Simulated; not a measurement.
# Ru4, r2SCAN: a self-consistent calculation at fixed positions

Program: an electronic-structure code (development build), plane waves with its own PAW datasets. The system is an isolated atom, molecule or cluster in a periodic box.

## Input

Lengths are in Å, energies in eV and positions fractional. Keys for the starting density, mixing and convergence are left out.

```yaml
crystal:
  lattice:
    - [14.281699, 0.0, 0.0]
    - [0.0, 12.400712, 0.0]
    - [0.0, 0.0, 13.924078]
  atoms:
    - { symbol: Ru, position: [0.501806919, 0.492138676, 0.469761773], spin: 2 }
    - { symbol: Ru, position: [0.629794038, 0.554875385, 0.379714197], spin: 2 }
    - { symbol: Ru, position: [0.370205962, 0.426360198, 0.386843213], spin: 2 }
    - { symbol: Ru, position: [0.475947286, 0.573639802, 0.620285803], spin: 2 }
kpoints:
  mp_grid: { grid: [1, 1, 1], shift: [0.0, 0.0, 0.0] }
magnetization:
  spin_polarized: true
scf:
  occupations: { method: fermi_dirac, width: 0.0164 }
hamiltonian:
  pseudopotentials: { kind: paw }
  xc: r2scan
basis:
  ecutwfc: 500
```

## Result

- Free energy: -23545.1045 eV per cell, -5886.2761 eV per atom (its zero depends on the PAW datasets)
- Energy extrapolated to zero smearing: -23545.1045 eV per cell
- Valence electrons: 64
- k-points at the start of the run: 1
- Spin: collinear
- Total spin moment of the cell: about 2.0 μB

Electrons near each atom are the smooth valence density's integral over a sphere (radii in Å: Ru 1.40). The spheres may overlap, only waves up to 11 Å⁻¹ are summed, and the values aren't ionic charges. The spin moments are the program's own, from other spheres that don't overlap.

| Atom | Electrons | Spin moment, μB |
|---|---|---|
| Ru 1 | 15.19 | -0.30 |
| Ru 2 | 14.75 | 1.81 |
| Ru 3 | 14.74 | 1.82 |
| Ru 4 | 14.72 | -2.07 |

Long-wave Fourier components of the smooth valence density, as its integral over the cell times exp(-iG·r), in electrons:

| h k l | d, Å | Re | Im |
|---|---|---|---|
| 1 0 0 | 14.282 | -52.5 | -2.15 |
| 0 0 1 | 13.924 | -49.9 | -13.1 |
| 0 1 0 | 12.401 | -57.7 | 4.41 |
| 1 0 1 | 9.970 | 43.4 | 8.41 |
| 1 0 -1 | 9.970 | 39.5 | -4.79 |
| 1 1 0 | 9.364 | 40.0 | -3.38 |
| 1 -1 0 | 9.364 | 54.9 | 6.08 |
| 0 1 1 | 9.261 | 39.7 | 9.32 |
| 0 1 -1 | 9.261 | 50.7 | -14.8 |
| 1 1 1 | 7.770 | -29.2 | 1.69 |
| 1 1 -1 | 7.770 | -35.3 | 2.03 |
| 1 -1 1 | 7.770 | -50.3 | -16.7 |
| 1 -1 -1 | 7.770 | -36.1 | 8.19 |
| 2 0 0 | 7.141 | 26.8 | 3.94 |

This state isn't known to be the ground state.
